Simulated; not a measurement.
# Cd2Sb2Ca, r2SCAN: a self-consistent calculation at fixed positions

Program: an electronic-structure code (development build), plane waves with its own PAW datasets. The cell is disordered. It was generated, and needn't be a real material.

## Input

Lengths are in Å, energies in eV and positions fractional. Keys for the starting density, mixing and convergence are left out.

```yaml
crystal:
  lattice:
    - [5.318449, -0.362293, -0.144456]
    - [-0.036472, 5.678902, -0.314011]
    - [-0.393732, -0.396002, 4.803497]
  atoms:
    - { symbol: Cd, position: [0.901675, 0.619232, 0.264076] }
    - { symbol: Cd, position: [0.676495, 0.835535, 0.775532] }
    - { symbol: Sb, position: [0.320861, 0.468449, 0.932351] }
    - { symbol: Sb, position: [0.790977, 0.327754, 0.699239] }
    - { symbol: Ca, position: [0.346365, 0.029955, 0.27153] }
kpoints:
  mp_grid: { grid: [4, 3, 4], shift: [0.0, 0.0, 0.0] }
magnetization:
  spin_polarized: false
scf:
  occupations: { method: fermi_dirac }
  lower_state_search: "off"
hamiltonian:
  pseudopotentials: { kind: paw }
  xc: r2scan
basis:
  ecutwfc: 500
```

## Result

- Free energy: -31356.8565 eV per cell, -6271.3713 eV per atom (its zero depends on the PAW datasets)
- Energy extrapolated to zero smearing: -31356.8277 eV per cell
- Valence electrons: 80
- k-points at the start of the run: 26
- Spin: not polarised

Electrons near each atom are the smooth valence density's integral over a sphere (radii in Å: Cd 1.40, Sb 1.40, Ca 1.40). The spheres may overlap, only waves up to 11 Å⁻¹ are summed, and the values aren't ionic charges.

| Atom | Electrons |
|---|---|
| Cd 1 | 18.77 |
| Cd 2 | 18.76 |
| Sb 3 | 13.15 |
| Sb 4 | 13.16 |
| Ca 5 | 8.36 |

Long-wave Fourier components of the smooth valence density, as its integral over the cell times exp(-iG·r), in electrons:

| h k l | d, Å | Re | Im |
|---|---|---|---|
| 0 1 0 | 5.613 | -14.3 | 12.0 |
| 1 0 0 | 5.284 | -0.24 | 19.9 |
| 0 0 1 | 4.760 | 7.28 | 8.53 |
| 1 -1 0 | 4.028 | -1.48 | -2.12 |
| 0 1 -1 | 3.921 | -12.6 | -1.20 |
| 1 0 -1 | 3.755 | 9.02 | 5.10 |
| 1 1 0 | 3.689 | -24.6 | 1.85 |
| 0 1 1 | 3.396 | -0.51 | 5.92 |
| 1 0 1 | 3.352 | -20.8 | -23.0 |
| 1 1 -1 | 3.199 | 0.37 | -0.87 |
| 1 -1 1 | 3.101 | -21.6 | 17.2 |
| 1 -1 -1 | 3.049 | 40.1 | 4.80 |
| 0 2 0 | 2.807 | 2.57 | 6.75 |
| 1 1 1 | 2.697 | -1.26 | 19.2 |

This state isn't known to be the ground state.
